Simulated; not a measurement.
# Cs2Al2Si2O8, a composed functional: a self-consistent calculation at fixed positions

Program: an electronic-structure code (development build), plane waves with its own PAW datasets. The cell is a known structure type with other elements put in, then strained and with its atoms displaced. It was generated, and needn't be a real material.

## Input

Lengths are in Å, energies in eV and positions fractional. Keys for the starting density, mixing and convergence are left out.

```yaml
crystal:
  lattice:
    - [5.256595, 0.072843, 0.099204]
    - [-2.565213, 4.44068, -0.013575]
    - [0.167095, 0.070071, 9.056787]
  atoms:
    - { symbol: Cs, position: [0.006543, 0.000794, 0.237065] }
    - { symbol: Cs, position: [0.025675, 0.037941, 0.728359] }
    - { symbol: Al, position: [0.328545, 0.657719, 0.054702] }
    - { symbol: Al, position: [0.666006, 0.358712, 0.547186] }
    - { symbol: Si, position: [0.311478, 0.671135, 0.424726] }
    - { symbol: Si, position: [0.654745, 0.330263, 0.93476] }
    - { symbol: O, position: [0.35836, 0.961115, 0.485894] }
    - { symbol: O, position: [0.381863, 0.37817, 0.992262] }
    - { symbol: O, position: [0.043295, 0.387626, 0.496597] }
    - { symbol: O, position: [0.596703, 0.983535, 0.991061] }
    - { symbol: O, position: [0.625347, 0.625723, 0.480512] }
    - { symbol: O, position: [0.96518, 0.597539, 0.990291] }
    - { symbol: O, position: [0.312672, 0.652032, 0.247757] }
    - { symbol: O, position: [0.649898, 0.320154, 0.756231] }
kpoints:
  mp_grid: { grid: [4, 4, 2], shift: [0.0, 0.0, 0.0] }
magnetization:
  spin_polarized: false
scf:
  occupations: { method: fermi_dirac }
  lower_state_search: "off"
hamiltonian:
  pseudopotentials: { kind: paw }
  xc: { exchange: pbe, correlation: lda }
basis:
  ecutwfc: 420
```

## Result

- Free energy: -18489.2797 eV per cell, -1320.6628 eV per atom (its zero depends on the PAW datasets)
- Energy extrapolated to zero smearing: -18489.2797 eV per cell
- Valence electrons: 80
- k-points at the start of the run: 20
- Spin: not polarised

Electrons near each atom are the smooth valence density's integral over a sphere (radii in Å: Cs 1.40, Al 1.40, Si 1.40, O 0.95). The spheres may overlap, only waves up to 11 Å⁻¹ are summed, and the values aren't ionic charges.

| Atom | Electrons |
|---|---|
| Cs 1 | 6.79 |
| Cs 2 | 6.78 |
| Al 3 | 4.69 |
| Al 4 | 3.68 |
| Si 5 | 7.59 |
| Si 6 | 6.82 |
| O 7 | 5.98 |
| O 8 | 5.97 |
| O 9 | 5.93 |
| O 10 | 5.92 |
| O 11 | 5.89 |
| O 12 | 5.88 |
| O 13 | 5.97 |
| O 14 | 5.91 |

Long-wave Fourier components of the smooth valence density, as the integral over the cell of the density times exp(-iG·r), in electrons:

| h k l | d, Å | Re | Im |
|---|---|---|---|
| 0 0 1 | 9.051 | 0.04 | -0.71 |
| 1 0 0 | 4.585 | -2.80 | -3.20 |
| 0 0 2 | 4.526 | 15.5 | 3.89 |
| 1 -1 0 | 4.477 | -2.19 | 0.45 |
| 0 1 0 | 4.475 | -3.87 | -0.01 |
| 1 0 1 | 4.158 | -12.5 | 2.92 |
| 1 -1 1 | 4.051 | 9.58 | -2.71 |
| 0 1 1 | 4.036 | 11.9 | -2.18 |
| 1 0 -1 | 4.026 | 8.58 | 4.32 |
| 0 1 -1 | 3.988 | -12.9 | -3.39 |
| 1 -1 -1 | 3.975 | -10.8 | -2.85 |
| 1 0 2 | 3.287 | -8.57 | -3.38 |
| 1 -1 2 | 3.221 | -5.77 | -1.77 |
| 0 1 2 | 3.206 | -8.65 | 0.06 |

This state isn't known to be the ground state.
